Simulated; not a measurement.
# Ag2Be4, a composed functional: a self-consistent calculation at fixed positions

Program: an electronic-structure code (development build), plane waves with its own PAW datasets. The cell is a crystal's, with a point defect. It was generated, and needn't be a real material.

## Input

Lengths are in Å, energies in eV and positions fractional. Keys for the starting density, mixing and convergence are left out.

```yaml
crystal:
  lattice:
    - [0.003504, 3.146889, 3.155832]
    - [3.164026, -0.007838, 3.167174]
    - [3.160998, 3.155203, -0.00481]
  atoms:
    - { symbol: Ag, position: [0.99531, 0.995116, 0.014586] }
    - { symbol: Ag, position: [0.235567, 0.26264, 0.231993] }
    - { symbol: Be, position: [0.640585, 0.596072, 0.645962] }
    - { symbol: Be, position: [0.134888, 0.633938, 0.609311] }
    - { symbol: Be, position: [0.578053, 0.641686, 0.134263] }
    - { symbol: Be, position: [0.603637, 0.138902, 0.657373] }
kpoints:
  mp_grid: { grid: [5, 5, 5], shift: [0.0, 0.5, 0.5] }
magnetization:
  spin_polarized: false
scf:
  occupations: { method: fermi_dirac, width: 0.0601 }
  lower_state_search: "off"
hamiltonian:
  pseudopotentials: { kind: paw }
  xc: { exchange: { rpw86: 0.82, b88: 0.18 }, correlation: pbe }
basis:
  ecutwfc: 420
```

## Result

- Free energy: -15640.1254 eV per cell, -2606.6876 eV per atom (its zero depends on the PAW datasets)
- Energy extrapolated to zero smearing: -15640.1193 eV per cell
- Valence electrons: 46
- k-points at the start of the run: 63
- Spin: not polarised

Electrons near each atom are the smooth valence density's integral over a sphere (radii in Å: Ag 1.40, Be 1.31). The spheres may overlap, only waves up to 11 Å⁻¹ are summed, and the values aren't ionic charges.

| Atom | Electrons |
|---|---|
| Ag 1 | 18.39 |
| Ag 2 | 18.40 |
| Be 3 | 2.20 |
| Be 4 | 2.22 |
| Be 5 | 2.24 |
| Be 6 | 2.22 |

Long-wave Fourier components of the smooth valence density, as its integral over the cell times exp(-iG·r), in electrons:

| h k l | d, Å | Re | Im |
|---|---|---|---|
| 0 1 0 | 3.657 | 11.7 | -12.5 |
| 0 0 1 | 3.653 | 14.6 | -14.0 |
| 1 1 1 | 3.645 | 11.2 | 12.4 |
| 1 0 0 | 3.640 | 14.0 | -12.7 |
| 1 1 0 | 3.164 | 0.26 | 0.65 |
| 0 1 1 | 3.161 | 0.40 | -1.28 |
| 1 0 1 | 3.155 | -0.18 | -3.46 |
| 0 1 -1 | 2.240 | 19.0 | -0.64 |
| 1 2 1 | 2.238 | 19.3 | 0.45 |
| 1 0 -1 | 2.234 | 19.1 | 1.00 |
| 1 1 2 | 2.233 | 18.8 | 1.04 |
| 1 -1 0 | 2.233 | 19.0 | 1.60 |
| 2 1 1 | 2.228 | 18.9 | 2.14 |
| 1 2 0 | 1.911 | 8.23 | 8.45 |

This state isn't known to be the ground state.
